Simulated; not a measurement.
# Bi2Se2Mo, r2SCANh: a self-consistent calculation at fixed positions

Program: an electronic-structure code (development build), plane waves with its own PAW datasets. The cell is a known structure type with other elements put in, at an estimated volume. It was generated, and needn't be a real material.

## Input

Lengths are in Å, energies in eV and positions fractional. Keys for the starting density, mixing and convergence are left out.

```yaml
crystal:
  lattice:
    - [4.026806, 0.0, 0.0]
    - [-2.013403, 3.487322, 0.0]
    - [-2.013403, 1.162441, 9.34967]
  atoms:
    - { symbol: Bi, position: [0.39806, 0.60194, 0.19418] }
    - { symbol: Bi, position: [0.60194, 0.39806, 0.80582] }
    - { symbol: Se, position: [0.2116, 0.7884, 0.6348] }
    - { symbol: Se, position: [0.7884, 0.2116, 0.3652] }
    - { symbol: Mo, position: [0.0, 0.0, 0.0], spin: 2.0 }
kpoints:
  mp_grid: { grid: [3, 3, 1], shift: [0, 0, 0] }
magnetization:
  spin_polarized: true
scf:
  occupations: { method: fermi_dirac }
hamiltonian:
  pseudopotentials: { kind: paw }
  xc: r2scanh
basis:
  ecutwfc: 500
```

## Result

The hybrid ran on the mesh above. Its free energy and density were then corrected to a 5×5×2 mesh, by adding the change that an r2SCAN run showed between the two meshes.

- Free energy: -40739.5357 eV per cell, -8147.9071 eV per atom (its zero depends on the PAW datasets)
- Valence electrons: 76
- k-points at the start of the run: 4
- Spin: collinear
- Total spin moment of the cell: about 3.8 μB

Electrons near each atom are the smooth valence density's integral over a sphere (radii in Å: Bi 1.40, Se 1.40, Mo 1.40). The spheres may overlap, only waves up to 11 Å⁻¹ are summed, and the values aren't ionic charges. The spin moments are the program's own, from other spheres that don't overlap.

| Atom | Electrons | Spin moment, μB |
|---|---|---|
| Bi 1 | 12.85 | -0.03 |
| Bi 2 | 12.85 | -0.03 |
| Se 3 | 14.86 | 0.28 |
| Se 4 | 14.86 | 0.28 |
| Mo 5 | 12.51 | 2.83 |

Long-wave Fourier components of the smooth valence density, as its integral over the cell times exp(-iG·r), in electrons:

| h k l | d, Å | Re | Im |
|---|---|---|---|
| 0 0 1 | 9.350 | 2.30 | 0.00 |
| 0 0 2 | 4.675 | -9.48 | 0.00 |
| 1 0 -1 | 3.384 | -7.00 | 0.00 |
| 1 -1 0 | 3.384 | -6.99 | 0.00 |
| 0 1 1 | 3.384 | -7.00 | 0.00 |
| 1 0 1 | 3.123 | 7.01 | 0.00 |
| 1 -1 -2 | 3.123 | 7.02 | 0.00 |
| 0 1 -1 | 3.123 | 7.01 | 0.00 |
| 0 0 3 | 3.117 | 12.0 | 0.00 |
| 0 1 2 | 2.962 | 43.3 | 0.00 |
| 1 0 -2 | 2.962 | 43.3 | 0.00 |
| 1 -1 1 | 2.962 | 43.2 | 0.00 |
| 1 0 2 | 2.631 | -9.97 | 0.00 |
| 1 -1 -3 | 2.631 | -9.97 | 0.00 |

This state isn't known to be the ground state.
